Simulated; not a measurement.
# Co, a composed functional: a self-consistent calculation at fixed positions

Program: an electronic-structure code (development build), plane waves with its own PAW datasets. The cell is a known structure type with other elements put in, at an estimated volume. It was generated, and needn't be a real material.

## Input

Lengths are in Å, energies in eV and positions fractional. Keys for the starting density, mixing and convergence are left out.

```yaml
crystal:
  lattice:
    - [0.0, 1.732973, 1.732973]
    - [1.732973, 0.0, 1.732973]
    - [1.732973, 1.732973, 0.0]
  atoms:
    - { symbol: Co, position: [0.0, 0.0, 0.0], spin: 3.0 }
kpoints:
  mp_grid: { grid: [5, 5, 5], shift: [0, 0, 0] }
magnetization:
  spin_polarized: true
scf:
  occupations: { method: fermi_dirac }
hamiltonian:
  pseudopotentials: { kind: paw }
  xc: { preset: r2scan0, exx: 0.068 }
basis:
  ecutwfc: 500
```

## Result

The hybrid ran on the mesh above. Its free energy and density were then corrected to a 9×9×9 mesh, by adding the change that an r2SCAN run showed between the two meshes.

- Free energy: -5130.7706 eV per cell, -5130.7706 eV per atom (its zero depends on the PAW datasets)
- Valence electrons: 17
- k-points at the start of the run: 10
- Spin: collinear
- Total spin moment of the cell: about 1.9 μB

Electrons near each atom are the smooth valence density's integral over a sphere (radii in Å: Co 1.39). The spheres may overlap, only waves up to 11 Å⁻¹ are summed, and the values aren't ionic charges. The spin moments are the program's own, from other spheres that don't overlap.

| Atom | Electrons | Spin moment, μB |
|---|---|---|
| Co 1 | 17.31 | 2.06 |

Long-wave Fourier components of the smooth valence density, as its integral over the cell times exp(-iG·r), in electrons:

| h k l | d, Å | Re | Im |
|---|---|---|---|
| 0 0 1 | 2.001 | 9.53 | 0.00 |
| 0 1 0 | 2.001 | 9.53 | 0.00 |
| 1 0 0 | 2.001 | 9.53 | 0.00 |
| 1 1 1 | 2.001 | 9.53 | 0.00 |
| 0 1 1 | 1.733 | 8.31 | 0.00 |
| 1 0 1 | 1.733 | 8.31 | 0.00 |
| 1 1 0 | 1.733 | 8.31 | 0.00 |
| 0 1 -1 | 1.225 | 5.30 | 0.00 |
| 1 0 -1 | 1.225 | 5.30 | 0.00 |
| 1 1 2 | 1.225 | 5.30 | 0.00 |
| 1 -1 0 | 1.225 | 5.30 | 0.00 |
| 1 2 1 | 1.225 | 5.30 | 0.00 |
| 2 1 1 | 1.225 | 5.30 | 0.00 |
| 0 1 2 | 1.045 | 3.85 | 0.00 |

This state isn't known to be the ground state.
